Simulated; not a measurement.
# F6AgCr, r2SCAN +U with spin-orbit coupling: a self-consistent calculation at fixed positions

Program: an electronic-structure code (development build), plane waves with its own PAW datasets. The cell is a known structure type with other elements put in, at an estimated volume. It was generated, and needn't be a real material.

## Input

Lengths are in Å, energies in eV and positions fractional. Keys for the starting density, mixing and convergence are left out.

```yaml
crystal:
  lattice:
    - [4.987914, 0.0, 0.0]
    - [-2.424036, 4.412943, 0.0]
    - [0.065953, -2.631738, 4.712697]
  atoms:
    - { symbol: F, position: [0.2508, 0.8537, 0.7367] }
    - { symbol: F, position: [0.7492, 0.1463, 0.2633] }
    - { symbol: F, position: [0.5758, 0.4399, 0.7232] }
    - { symbol: F, position: [0.4242, 0.5601, 0.2768] }
    - { symbol: F, position: [0.8644, 0.1243, 0.7376] }
    - { symbol: F, position: [0.1356, 0.8757, 0.2624] }
    - { symbol: Ag, position: [0.0, 0.0, 0.0] }
    - { symbol: Cr, position: [0.5, 0.0, 0.5], spin: 3, spin_axis: [0.01222, -0.48753, 0.87302] }
kpoints:
  mp_grid: { grid: [4, 5, 4], shift: [0.5, 0.0, 0.0] }
magnetization:
  noncollinear: true
  spin_orbit: true
scf:
  occupations: { method: fermi_dirac }
hamiltonian:
  pseudopotentials: { kind: paw_fr }
  xc: r2scan
  hubbard:
    projectors: all-electron-ortho-atomic
    sites: [{ species: Cr, l: d, u_eff: 2.29 }]
basis:
  ecutwfc: 500
```

## Result

- Free energy: -15834.4966 eV per cell, -1979.3121 eV per atom (its zero depends on the PAW datasets)
- Energy extrapolated to zero smearing: -15834.4639 eV per cell
- Valence electrons: 75
- k-points at the start of the run: 40
- Spin: spinor wavefunctions
- Total spin moment of the cell: about (0.0, -0.5, 1.0) μB

Electrons near each atom are the smooth valence density's integral over a sphere (radii in Å: F 0.96, Ag 1.40, Cr 1.40). The spheres may overlap, only waves up to 11 Å⁻¹ are summed, and the values aren't ionic charges. The spin moments are the program's own, under a smooth weight round each atom that overlaps its neighbours', so an atom can show some of a neighbour's spin and they needn't add up to the total.

| Atom | Electrons | Spin moment (x, y, z), μB |
|---|---|---|
| F 1 | 6.75 | 0.00, -0.01, 0.01 |
| F 2 | 6.75 | 0.00, -0.01, 0.01 |
| F 3 | 6.71 | 0.00, -0.03, 0.05 |
| F 4 | 6.71 | 0.00, -0.03, 0.05 |
| F 5 | 6.75 | 0.00, 0.00, 0.00 |
| F 6 | 6.75 | 0.00, 0.00, 0.00 |
| Ag 7 | 18.11 | -0.01, 0.36, -0.65 |
| Cr 8 | 14.45 | 0.03, -1.08, 1.94 |

Eigenvalues of the Hubbard occupation matrices (spin and orbital together):

- Cr 8 3d: 0.09 0.11 0.11 0.22 0.24 0.26 0.30 0.69 0.94 0.96

Long-wave Fourier components of the smooth valence density, as its integral over the cell times exp(-iG·r), in electrons:

| h k l | d, Å | Re | Im |
|---|---|---|---|
| 0 0 1 | 4.713 | 0.10 | 0.00 |
| 1 0 0 | 4.235 | 1.18 | 0.00 |
| 1 -1 0 | 4.139 | 1.60 | 0.00 |
| 0 1 -1 | 4.128 | 1.34 | 0.00 |
| 0 1 0 | 3.853 | 29.3 | 0.00 |
| 1 -1 1 | 3.661 | 27.7 | 0.00 |
| 1 0 -1 | 3.630 | 27.5 | 0.00 |
| 1 0 1 | 2.821 | 19.5 | 0.00 |
| 1 -1 -1 | 2.751 | 16.2 | 0.00 |
| 0 1 -2 | 2.672 | 16.5 | 0.00 |
| 1 1 -1 | 2.546 | 9.77 | 0.00 |
| 1 -2 1 | 2.514 | 2.61 | 0.00 |
| 2 -1 0 | 2.493 | 2.98 | 0.00 |
| 0 1 1 | 2.454 | 5.80 | 0.00 |

This state isn't known to be the ground state.
